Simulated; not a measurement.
# CrTl2Cl6, PBE: a self-consistent calculation at fixed positions

Program: an electronic-structure code (development build), plane waves with its own PAW datasets. The cell is a known structure type with other elements put in, at an estimated volume. It was generated, and needn't be a real material.

## Input

Lengths are in Å, energies in eV and positions fractional. Keys for the starting density, mixing and convergence are left out.

```yaml
crystal:
  lattice:
    - [0.0, 4.96171, 4.96171]
    - [4.96171, 0.0, 4.96171]
    - [4.96171, 4.96171, 0.0]
  atoms:
    - { symbol: Cr, position: [0.0, 0.0, 0.0] }
    - { symbol: Tl, position: [0.25, 0.25, 0.25] }
    - { symbol: Tl, position: [0.75, 0.75, 0.75] }
    - { symbol: Cl, position: [0.76, 0.24, 0.24] }
    - { symbol: Cl, position: [0.24, 0.76, 0.24] }
    - { symbol: Cl, position: [0.24, 0.76, 0.76] }
    - { symbol: Cl, position: [0.76, 0.24, 0.76] }
    - { symbol: Cl, position: [0.24, 0.24, 0.76] }
    - { symbol: Cl, position: [0.76, 0.76, 0.24] }
kpoints:
  mp_grid: { grid: [3, 3, 3], shift: [0.0, 0.0, 0.0] }
magnetization:
  spin_polarized: false
scf:
  occupations: { method: fermi_dirac }
  lower_state_search: "off"
hamiltonian:
  pseudopotentials: { kind: paw }
  xc: pbe
basis:
  ecutwfc: 420
```

## Result

- Free energy: -32751.0037 eV per cell, -3639.0004 eV per atom (its zero depends on the PAW datasets)
- Energy extrapolated to zero smearing: -32750.8333 eV per cell
- Valence electrons: 82
- k-points at the start of the run: 4
- Spin: not polarised

Electrons near each atom are the smooth valence density's integral over a sphere (radii in Å: Cr 1.40, Tl 1.40, Cl 1.28). The spheres may overlap, only waves up to 11 Å⁻¹ are summed, and the values aren't ionic charges.

| Atom | Electrons |
|---|---|
| Cr 1 | 13.22 |
| Tl 2 | 11.07 |
| Tl 3 | 11.07 |
| Cl 4 | 6.15 |
| Cl 5 | 6.15 |
| Cl 6 | 6.15 |
| Cl 7 | 6.15 |
| Cl 8 | 6.15 |
| Cl 9 | 6.15 |

Long-wave Fourier components of the smooth valence density, as its integral over the cell times exp(-iG·r), in electrons:

| h k l | d, Å | Re | Im |
|---|---|---|---|
| 0 0 1 | 5.729 | 14.3 | 0.00 |
| 0 1 0 | 5.729 | 14.3 | 0.00 |
| 1 0 0 | 5.729 | 14.3 | 0.00 |
| 1 1 1 | 5.729 | 14.3 | 0.00 |
| 0 1 1 | 4.962 | 2.82 | 0.00 |
| 1 0 1 | 4.962 | 2.82 | 0.00 |
| 1 1 0 | 4.962 | 2.82 | 0.00 |
| 0 1 -1 | 3.509 | 17.6 | 0.00 |
| 1 0 -1 | 3.509 | 17.6 | 0.00 |
| 1 1 2 | 3.509 | 17.6 | 0.00 |
| 1 -1 0 | 3.509 | 17.6 | 0.00 |
| 1 2 1 | 3.509 | 17.6 | 0.00 |
| 2 1 1 | 3.509 | 17.6 | 0.00 |
| 0 1 2 | 2.992 | 8.74 | 0.00 |

This state isn't known to be the ground state.
